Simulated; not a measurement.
# Ag2Cd2, r2SCAN: a self-consistent calculation at fixed positions

Program: an electronic-structure code (development build), plane waves with its own PAW datasets. The cell is a known structure type with other elements put in, then strained and with its atoms displaced. It was generated, and needn't be a real material.

## Input

Lengths are in Å, energies in eV and positions fractional. Keys for the starting density, mixing and convergence are left out.

```yaml
crystal:
  lattice:
    - [-0.021076, 3.284814, 3.214017]
    - [3.310259, -0.041957, 3.234898]
    - [3.27551, 3.270947, -0.007209]
  atoms:
    - { symbol: Ag, position: [0.94458, 0.021212, 0.947241] }
    - { symbol: Cd, position: [0.255507, 0.258143, 0.240723] }
    - { symbol: Cd, position: [0.750381, 0.70266, 0.785121] }
    - { symbol: Ag, position: [0.485181, 0.552921, 0.511952] }
kpoints:
  mp_grid: { grid: [5, 5, 5], shift: [0.0, 0.0, 0.0] }
magnetization:
  spin_polarized: false
scf:
  occupations: { method: gaussian, width: 0.0761 }
  lower_state_search: "off"
hamiltonian:
  pseudopotentials: { kind: paw }
  xc: r2scan
basis:
  ecutwfc: 500
```

## Result

- Free energy: -31743.8005 eV per cell, -7935.9501 eV per atom (its zero depends on the PAW datasets)
- Energy extrapolated to zero smearing: -31743.7984 eV per cell
- Valence electrons: 78
- k-points at the start of the run: 63
- Spin: not polarised

Electrons near each atom are the smooth valence density's integral over a sphere (radii in Å: Ag 1.40, Cd 1.40). The spheres may overlap, only waves up to 11 Å⁻¹ are summed, and the values aren't ionic charges.

| Atom | Electrons |
|---|---|
| Ag 1 | 18.28 |
| Cd 2 | 18.91 |
| Cd 3 | 18.96 |
| Ag 4 | 18.25 |

Long-wave Fourier components of the smooth valence density, as its integral over the cell times exp(-iG·r), in electrons:

| h k l | d, Å | Re | Im |
|---|---|---|---|
| 0 1 0 | 3.820 | -4.65 | 2.18 |
| 1 0 0 | 3.788 | -1.31 | 3.63 |
| 0 0 1 | 3.768 | 3.50 | 5.48 |
| 1 1 1 | 3.756 | 0.15 | 12.1 |
| 0 1 1 | 3.303 | -2.95 | -3.90 |
| 1 0 1 | 3.298 | -4.28 | 11.6 |
| 1 1 0 | 3.228 | -1.65 | -3.22 |
| 1 -1 0 | 2.354 | 39.8 | 5.83 |
| 0 1 -1 | 2.317 | 38.8 | -2.83 |
| 1 1 2 | 2.314 | 37.2 | 2.64 |
| 1 2 1 | 2.313 | 38.0 | 1.07 |
| 1 0 -1 | 2.304 | 41.0 | 3.17 |
| 2 1 1 | 2.297 | 37.3 | 5.65 |
| 0 2 1 | 2.000 | 5.96 | 6.83 |

This state isn't known to be the ground state.
